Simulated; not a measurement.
# O7Ba2Cu3La, a composed functional: a self-consistent calculation at fixed positions

Program: an electronic-structure code (development build), plane waves with its own PAW datasets. The cell is a known structure type with other elements put in, at an estimated volume. It was generated, and needn't be a real material.

## Input

Lengths are in Å, energies in eV and positions fractional. Keys for the starting density, mixing and convergence are left out.

```yaml
crystal:
  lattice:
    - [3.87249874, 0.0, 0.0]
    - [0.0, 3.93811854, 0.0]
    - [0.0, 0.0, 11.74653289]
  atoms:
    - { symbol: O, position: [0.0, 0.0, 0.1581] }
    - { symbol: O, position: [0.0, 0.0, 0.8419] }
    - { symbol: O, position: [0.5, 0.0, 0.3739] }
    - { symbol: O, position: [0.5, 0.0, 0.6261] }
    - { symbol: Ba, position: [0.5, 0.5, 0.188] }
    - { symbol: Ba, position: [0.5, 0.5, 0.812] }
    - { symbol: Cu, position: [0.0, 0.0, 0.0] }
    - { symbol: O, position: [0.0, 0.5, 0.0] }
    - { symbol: La, position: [0.5, 0.5, 0.5] }
    - { symbol: O, position: [0.0, 0.5, 0.3726] }
    - { symbol: O, position: [0.0, 0.5, 0.6274] }
    - { symbol: Cu, position: [0.0, 0.0, 0.3485] }
    - { symbol: Cu, position: [0.0, 0.0, 0.6515] }
kpoints:
  mp_grid: { grid: [5, 5, 2], shift: [0.5, 0.5, 0.5] }
magnetization:
  spin_polarized: false
scf:
  occupations: { method: fermi_dirac }
  lower_state_search: "off"
hamiltonian:
  pseudopotentials: { kind: paw }
  xc:
    exchange: { pbe: { weight: 1.0, kappa: 1.205, mu: 0.1988 } }
    correlation: { pbe: { weight: 1.0, beta: 0.0721 } }
basis:
  ecutwfc: 420
```

## Result

- Free energy: -41922.2497 eV per cell, -3224.7884 eV per atom (its zero depends on the PAW datasets)
- Energy extrapolated to zero smearing: -41922.1436 eV per cell
- Valence electrons: 130
- k-points at the start of the run: 9
- Spin: not polarised

Electrons near each atom are the smooth valence density's integral over a sphere (radii in Å: O 0.95, Ba 1.40, Cu 1.40, La 1.40). The spheres may overlap, only waves up to 11 Å⁻¹ are summed, and the values aren't ionic charges.

| Atom | Electrons |
|---|---|
| O 1 | 5.61 |
| O 2 | 5.61 |
| O 3 | 5.69 |
| O 4 | 5.69 |
| Ba 5 | 7.41 |
| Ba 6 | 7.41 |
| Cu 7 | 19.26 |
| O 8 | 5.57 |
| La 9 | 8.39 |
| O 10 | 5.69 |
| O 11 | 5.69 |
| Cu 12 | 19.03 |
| Cu 13 | 19.03 |

Long-wave Fourier components of the smooth valence density, as its integral over the cell times exp(-iG·r), in electrons:

| h k l | d, Å | Re | Im |
|---|---|---|---|
| 0 0 1 | 11.746 | -10.3 | 0.00 |
| 0 0 2 | 5.873 | 4.35 | 0.00 |
| 0 1 0 | 3.938 | 36.6 | 0.00 |
| 0 0 3 | 3.916 | 41.0 | 0.00 |
| 1 0 0 | 3.873 | 47.1 | 0.00 |
| 0 1 1 | 3.734 | -0.23 | 0.00 |
| 0 1 -1 | 3.734 | -0.23 | 0.00 |
| 1 0 1 | 3.678 | 10.0 | 0.00 |
| 1 0 -1 | 3.678 | 10.0 | 0.00 |
| 0 1 2 | 3.271 | -2.31 | 0.00 |
| 0 1 -2 | 3.271 | -2.31 | 0.00 |
| 1 0 2 | 3.233 | 6.85 | 0.00 |
| 1 0 -2 | 3.233 | 6.85 | 0.00 |
| 0 0 4 | 2.937 | -23.6 | 0.00 |

This state isn't known to be the ground state.
